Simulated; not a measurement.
# Lu2O6B2, PBE: a self-consistent calculation at fixed positions

Program: an electronic-structure code (development build), plane waves with its own PAW datasets. The cell is strained, with displaced atoms. It was generated, and needn't be a real material. It carries a charge of -1 e.

## Input

Lengths are in Å, energies in eV and positions fractional. Keys for the starting density, mixing and convergence are left out.

```yaml
crystal:
  lattice:
    - [2.50757, 4.209982, -0.007612]
    - [-2.419069, 4.158886, 0.007528]
    - [-2.465214, 1.369206, 5.422268]
  atoms:
    - { symbol: Lu, position: [0.003924, 0.014214, 0.005755] }
    - { symbol: Lu, position: [0.516878, 0.981358, 0.516474] }
    - { symbol: O, position: [0.986524, 0.768404, 0.767775] }
    - { symbol: O, position: [0.223368, 0.216468, 0.774914] }
    - { symbol: O, position: [0.529029, 0.493291, 0.764758] }
    - { symbol: O, position: [0.993804, 0.232095, 0.238201] }
    - { symbol: O, position: [0.771273, 0.766022, 0.24882] }
    - { symbol: O, position: [0.483046, 0.504329, 0.235739] }
    - { symbol: B, position: [0.262247, 0.500575, 0.742074] }
    - { symbol: B, position: [0.725364, 0.487087, 0.247337] }
kpoints:
  mp_grid: { grid: [4, 5, 4], shift: [0.5, 0.0, 0.5] }
magnetization:
  spin_polarized: false
scf:
  occupations: { method: fermi_dirac }
  lower_state_search: "off"
hamiltonian:
  pseudopotentials: { kind: paw }
  xc: pbe
total_charge: -1
basis:
  ecutwfc: 420
```

## Result

- Free energy: -33179.7683 eV per cell, -3317.9768 eV per atom (its zero depends on the PAW datasets)
- Energy extrapolated to zero smearing: -33179.6968 eV per cell
- Valence electrons: 93
- k-points at the start of the run: 40
- Spin: not polarised

Electrons near each atom are the smooth valence density's integral over a sphere (radii in Å: Lu 1.40, O 0.95, B 1.15). The spheres may overlap, only waves up to 11 Å⁻¹ are summed, and the values aren't ionic charges.

| Atom | Electrons |
|---|---|
| Lu 1 | 23.44 |
| Lu 2 | 23.04 |
| O 3 | 5.92 |
| O 4 | 5.95 |
| O 5 | 6.03 |
| O 6 | 6.02 |
| O 7 | 5.86 |
| O 8 | 6.17 |
| B 9 | 5.55 |
| B 10 | 6.60 |

Long-wave Fourier components of the smooth valence density, as the integral over the cell of the density times exp(-iG·r), in electrons:

| h k l | d, Å | Re | Im |
|---|---|---|---|
| 0 0 1 | 5.415 | 2.97 | 1.33 |
| 1 0 0 | 4.137 | 1.44 | 2.67 |
| 0 1 1 | 4.077 | -0.56 | -2.79 |
| 1 1 0 | 4.051 | 1.82 | -3.37 |
| 1 0 -1 | 3.798 | 27.2 | -0.62 |
| 0 1 0 | 3.727 | 27.6 | 0.48 |
| 1 1 1 | 3.719 | 29.2 | -5.52 |
| 1 0 1 | 2.939 | 43.5 | -4.74 |
| 0 1 2 | 2.929 | 42.2 | -3.84 |
| 1 1 -1 | 2.914 | 41.3 | 0.90 |
| 0 0 2 | 2.707 | 5.01 | -3.09 |
| 1 0 -2 | 2.595 | -1.96 | -2.43 |
| 1 1 2 | 2.566 | -2.24 | -0.23 |
| 0 1 -1 | 2.565 | -0.20 | -5.24 |

This state isn't known to be the ground state.
